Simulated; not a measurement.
# PdRb2Cl6, PBE: a self-consistent calculation at fixed positions

Program: an electronic-structure code (development build), plane waves with its own PAW datasets. The cell matches entry 1010889 of the Crystallography Open Database, at 0.971 times its volume per atom.

## Input

Lengths are in Å, energies in eV and positions fractional. Keys for the starting density, mixing and convergence are left out.

```yaml
crystal:
  lattice:
    - [0.0, 4.946282, 4.946282]
    - [4.946282, 0.0, 4.946282]
    - [4.946282, 4.946282, 0.0]
  atoms:
    - { symbol: Pd, position: [0.0, 0.0, 0.0] }
    - { symbol: Rb, position: [0.25, 0.25, 0.25] }
    - { symbol: Rb, position: [0.75, 0.75, 0.75] }
    - { symbol: Cl, position: [0.76, 0.24, 0.24] }
    - { symbol: Cl, position: [0.24, 0.76, 0.24] }
    - { symbol: Cl, position: [0.24, 0.76, 0.76] }
    - { symbol: Cl, position: [0.76, 0.24, 0.76] }
    - { symbol: Cl, position: [0.24, 0.24, 0.76] }
    - { symbol: Cl, position: [0.76, 0.76, 0.24] }
kpoints:
  mp_grid: { grid: [3, 3, 3], shift: [0.0, 0.0, 0.0] }
magnetization:
  spin_polarized: false
scf:
  occupations: { method: fermi_dirac }
  lower_state_search: "off"
hamiltonian:
  pseudopotentials: { kind: paw }
  xc: pbe
basis:
  ecutwfc: 420
```

## Result

- Free energy: -19995.1179 eV per cell, -2221.6798 eV per atom (its zero depends on the PAW datasets)
- Energy extrapolated to zero smearing: -19995.1163 eV per cell
- Valence electrons: 78
- k-points at the start of the run: 4
- Spin: not polarised

Electrons near each atom are the smooth valence density's integral over a sphere (radii in Å: Pd 1.40, Rb 1.40, Cl 1.28). The spheres may overlap, only waves up to 11 Å⁻¹ are summed, and the values aren't ionic charges.

| Atom | Electrons |
|---|---|
| Pd 1 | 17.32 |
| Rb 2 | 7.45 |
| Rb 3 | 7.45 |
| Cl 4 | 6.17 |
| Cl 5 | 6.17 |
| Cl 6 | 6.17 |
| Cl 7 | 6.17 |
| Cl 8 | 6.17 |
| Cl 9 | 6.17 |

Long-wave Fourier components of the smooth valence density, as its integral over the cell times exp(-iG·r), in electrons:

| h k l | d, Å | Re | Im |
|---|---|---|---|
| 0 0 1 | 5.712 | 17.8 | 0.00 |
| 0 1 0 | 5.712 | 17.8 | 0.00 |
| 1 0 0 | 5.712 | 17.8 | 0.00 |
| 1 1 1 | 5.712 | 17.8 | 0.00 |
| 0 1 1 | 4.946 | 12.9 | 0.00 |
| 1 0 1 | 4.946 | 12.9 | 0.00 |
| 1 1 0 | 4.946 | 12.9 | 0.00 |
| 1 2 1 | 3.498 | 14.2 | 0.00 |
| 2 1 1 | 3.498 | 14.2 | 0.00 |
| 0 1 -1 | 3.498 | 14.2 | 0.00 |
| 1 0 -1 | 3.498 | 14.2 | 0.00 |
| 1 1 2 | 3.498 | 14.2 | 0.00 |
| 1 -1 0 | 3.498 | 14.2 | 0.00 |
| 0 1 2 | 2.983 | 11.0 | 0.00 |

This state isn't known to be the ground state.
